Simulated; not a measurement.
# Sb3Ti2, a composed functional: a self-consistent calculation at fixed positions

Program: an electronic-structure code (development build), plane waves with its own PAW datasets. The cell is a crystal's, with a point defect. It was generated, and needn't be a real material.

## Input

Lengths are in Å, energies in eV and positions fractional. Keys for the starting density, mixing and convergence are left out.

```yaml
crystal:
  lattice:
    - [3.950284, -0.025328, 0.000121]
    - [-0.025328, 3.885189, -0.018603]
    - [0.000267, -0.040984, 8.681053]
  atoms:
    - { symbol: Sb, position: [0.016877, 0.562609, 0.381475] }
    - { symbol: Sb, position: [0.500023, 0.928727, 0.601917] }
    - { symbol: Ti, position: [0.037465, 0.467811, 0.711309] }
    - { symbol: Ti, position: [0.446305, 0.999422, 0.270336] }
    - { symbol: Sb, position: [0.535172, 0.506767, 0.015608] }
kpoints:
  mp_grid: { grid: [5, 5, 2], shift: [0.5, 0.0, 0.0] }
magnetization:
  spin_polarized: false
scf:
  occupations: { method: fermi_dirac }
  lower_state_search: "off"
hamiltonian:
  pseudopotentials: { kind: paw }
  xc: { exchange: { slater: 0.37, pbe: 0.63 }, correlation: pbe }
basis:
  ecutwfc: 420
```

## Result

- Free energy: -24169.8461 eV per cell, -4833.9692 eV per atom (its zero depends on the PAW datasets)
- Energy extrapolated to zero smearing: -24169.7692 eV per cell
- Valence electrons: 69
- k-points at the start of the run: 26
- Spin: not polarised

Electrons near each atom are the smooth valence density's integral over a sphere (radii in Å: Sb 1.40, Ti 1.40). The spheres may overlap, only waves up to 11 Å⁻¹ are summed, and the values aren't ionic charges.

| Atom | Electrons |
|---|---|
| Sb 1 | 13.23 |
| Sb 2 | 13.20 |
| Ti 3 | 10.60 |
| Ti 4 | 10.74 |
| Sb 5 | 12.95 |

Long-wave Fourier components of the smooth valence density, as its integral over the cell times exp(-iG·r), in electrons:

| h k l | d, Å | Re | Im |
|---|---|---|---|
| 0 0 1 | 8.681 | -11.6 | -2.72 |
| 0 0 2 | 4.340 | -1.56 | -3.75 |
| 1 0 0 | 3.950 | -10.4 | -3.72 |
| 0 1 0 | 3.885 | -10.7 | 7.51 |
| 1 0 -1 | 3.595 | -8.71 | 0.37 |
| 1 0 1 | 3.595 | -11.4 | 7.33 |
| 0 1 -1 | 3.559 | -11.2 | -2.42 |
| 0 1 1 | 3.533 | -7.78 | -8.60 |
| 1 0 -2 | 2.921 | -10.7 | -8.05 |
| 1 0 2 | 2.921 | -8.40 | 19.1 |
| 0 1 -2 | 2.909 | -7.17 | 11.5 |
| 0 0 3 | 2.894 | 24.0 | 0.12 |
| 0 1 2 | 2.881 | -7.75 | -5.74 |
| 1 -1 0 | 2.788 | -19.9 | 0.43 |

This state isn't known to be the ground state.
